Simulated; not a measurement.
# PdNiO2, r2SCAN +U: a self-consistent calculation at fixed positions

Program: an electronic-structure code (development build), plane waves with its own PAW datasets. The cell is a known structure type with other elements put in, then strained and with its atoms displaced. It was generated, and needn't be a real material.

## Input

Lengths are in Å, energies in eV and positions fractional. Keys for the starting density, mixing and convergence are left out.

```yaml
crystal:
  lattice:
    - [1.468598, 2.410724, -0.021151]
    - [-1.472015, 2.412698, 0.07]
    - [-0.189814, -1.548725, 5.885052]
  atoms:
    - { symbol: Pd, position: [0.991596, 0.129665, 0.028484] }
    - { symbol: Ni, position: [0.488951, 0.559592, 0.515447] }
    - { symbol: O, position: [0.092804, 0.100197, 0.330476] }
    - { symbol: O, position: [0.902883, 0.836781, 0.649342] }
kpoints:
  mp_grid: { grid: [7, 7, 3], shift: [0.5, 0.0, 0.5] }
magnetization:
  spin_polarized: true
scf:
  occupations: { method: fermi_dirac }
hamiltonian:
  pseudopotentials: { kind: paw }
  xc: r2scan
  hubbard:
    projectors: all-electron-ortho-atomic
    sites:
      - { species: Ni, l: d, u: 7.55, j: 0.61 }
      - { species: Pd, l: d, u: 1.72, j: 0.74 }
basis:
  ecutwfc: 500
```

## Result

- Free energy: -13962.2653 eV per cell, -3490.5663 eV per atom (its zero depends on the PAW datasets)
- Energy extrapolated to zero smearing: -13962.2376 eV per cell
- Valence electrons: 48
- k-points at the start of the run: 74
- Spin: collinear
- Total spin moment of the cell: about 1.1 μB

Electrons near each atom are the smooth valence density's integral over a sphere (radii in Å: Pd 1.40, Ni 1.38, O 0.95). The spheres may overlap, only waves up to 11 Å⁻¹ are summed, and the values aren't ionic charges. The spin moments are the program's own, from other spheres that don't overlap.

| Atom | Electrons | Spin moment, μB |
|---|---|---|
| Pd 1 | 17.54 | -0.07 |
| Ni 2 | 19.19 | 1.39 |
| O 3 | 5.84 | -0.23 |
| O 4 | 5.88 | -0.14 |

Long-wave Fourier components of the smooth valence density, as its integral over the cell times exp(-iG·r), in electrons:

| h k l | d, Å | Re | Im |
|---|---|---|---|
| 0 0 1 | 5.892 | -6.74 | -1.58 |
| 0 0 2 | 2.946 | 20.2 | -7.10 |
| 0 1 0 | 2.506 | 0.50 | -1.57 |
| 1 0 0 | 2.468 | 3.85 | -0.23 |
| 1 0 -1 | 2.440 | 21.3 | 4.12 |
| 1 1 -1 | 2.383 | 1.69 | -1.85 |
| 0 1 -1 | 2.373 | 20.7 | -8.48 |
| 1 1 0 | 2.338 | 18.7 | -9.48 |
| 0 1 1 | 2.244 | 8.20 | -14.2 |
| 1 0 1 | 2.141 | 13.1 | -1.81 |
| 1 1 -2 | 2.099 | 12.0 | -4.87 |
| 1 0 -2 | 2.089 | -8.66 | 1.00 |
| 1 1 1 | 2.011 | -10.6 | -3.48 |
| 0 1 -2 | 1.986 | -9.26 | -1.80 |

This state isn't known to be the ground state.
